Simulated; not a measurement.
# Si8C9, r2SCAN: a self-consistent calculation at fixed positions

Program: an electronic-structure code (development build), plane waves with its own PAW datasets. The cell is a slab in vacuum. It was generated, and needn't be a real material.

## Input

Lengths are in Å, energies in eV and positions fractional. Keys for the starting density, mixing and convergence are left out.

```yaml
crystal:
  lattice:
    - [9.39928778, 0.0, 0.0]
    - [-4.69964389, 8.140022, 0.0]
    - [0.0, 0.0, 12.0]
  atoms:
    - { symbol: Si, position: [0.0, 0.333333333, 0.5] }
    - { symbol: Si, position: [0.0, 0.666666667, 0.5] }
    - { symbol: Si, position: [0.333333333, 0.0, 0.5] }
    - { symbol: Si, position: [0.333333333, 0.333333333, 0.5] }
    - { symbol: Si, position: [0.333333333, 0.666666667, 0.5] }
    - { symbol: Si, position: [0.666666667, 0.0, 0.5] }
    - { symbol: Si, position: [0.666666667, 0.333333333, 0.5] }
    - { symbol: Si, position: [0.666666667, 0.666666667, 0.5] }
    - { symbol: C, position: [0.111111111, 0.222222222, 0.5] }
    - { symbol: C, position: [0.111111111, 0.555555556, 0.5] }
    - { symbol: C, position: [0.111111111, 0.888888889, 0.5] }
    - { symbol: C, position: [0.444444444, 0.222222222, 0.5] }
    - { symbol: C, position: [0.444444444, 0.555555556, 0.5] }
    - { symbol: C, position: [0.444444444, 0.888888889, 0.5] }
    - { symbol: C, position: [0.777777778, 0.222222222, 0.5] }
    - { symbol: C, position: [0.777777778, 0.555555556, 0.5] }
    - { symbol: C, position: [0.777777778, 0.888888889, 0.5] }
kpoints:
  mp_grid: { grid: [3, 3, 1], shift: [0.0, 0.0, 0.0] }
magnetization:
  spin_polarized: true
  initial_magnetization: 3.0
scf:
  occupations: { method: gaussian, width: 0.041 }
hamiltonian:
  pseudopotentials: { kind: paw }
  xc: r2scan
basis:
  ecutwfc: 500
total_charge: -1
```

## Result

- Free energy: -7365.0715 eV per cell, -433.2395 eV per atom (its zero depends on the PAW datasets)
- Energy extrapolated to zero smearing: -7365.0687 eV per cell
- Valence electrons: 69
- k-points at the start of the run: 3
- Spin: collinear
- Total spin moment of the cell: about 3.0 μB

Electrons near each atom are the smooth valence density's integral over a sphere (radii in Å: Si 1.40, C 1.06). The spheres may overlap, only waves up to 11 Å⁻¹ are summed, and the values aren't ionic charges. The spin moments are the program's own, from other spheres that don't overlap.

| Atom | Electrons | Spin moment, μB |
|---|---|---|
| Si 1 | 4.30 | 0.00 |
| Si 2 | 4.30 | 0.00 |
| Si 3 | 4.30 | 0.00 |
| Si 4 | 4.30 | 0.00 |
| Si 5 | 4.30 | -0.01 |
| Si 6 | 4.30 | 0.00 |
| Si 7 | 4.32 | -0.01 |
| Si 8 | 4.30 | 0.00 |
| C 9 | 3.75 | 0.49 |
| C 10 | 4.15 | 0.08 |
| C 11 | 3.75 | 0.49 |
| C 12 | 4.15 | 0.05 |
| C 13 | 4.15 | 0.08 |
| C 14 | 4.15 | 0.08 |
| C 15 | 4.15 | 0.05 |
| C 16 | 4.15 | 0.05 |
| C 17 | 3.75 | 0.49 |

Long-wave Fourier components of the smooth valence density, as its integral over the cell times exp(-iG·r), in electrons:

| h k l | d, Å | Re | Im |
|---|---|---|---|
| 0 0 1 | 12.000 | -65.0 | 0.00 |
| 0 1 0 | 8.140 | -3.10 | 0.03 |
| 1 0 0 | 8.140 | -3.10 | -0.03 |
| 1 -1 0 | 8.140 | -3.10 | 0.03 |
| 0 1 1 | 6.736 | 2.91 | -0.02 |
| 0 1 -1 | 6.736 | 2.91 | -0.02 |
| 1 0 1 | 6.736 | 2.91 | 0.02 |
| 1 0 -1 | 6.736 | 2.91 | 0.02 |
| 1 -1 1 | 6.736 | 2.91 | -0.02 |
| 1 -1 -1 | 6.736 | 2.91 | -0.02 |
| 0 0 2 | 6.000 | 54.9 | 0.00 |
| 0 1 2 | 4.830 | -2.39 | -0.01 |
| 0 1 -2 | 4.830 | -2.39 | -0.01 |
| 1 0 2 | 4.830 | -2.39 | 0.01 |

This state isn't known to be the ground state.
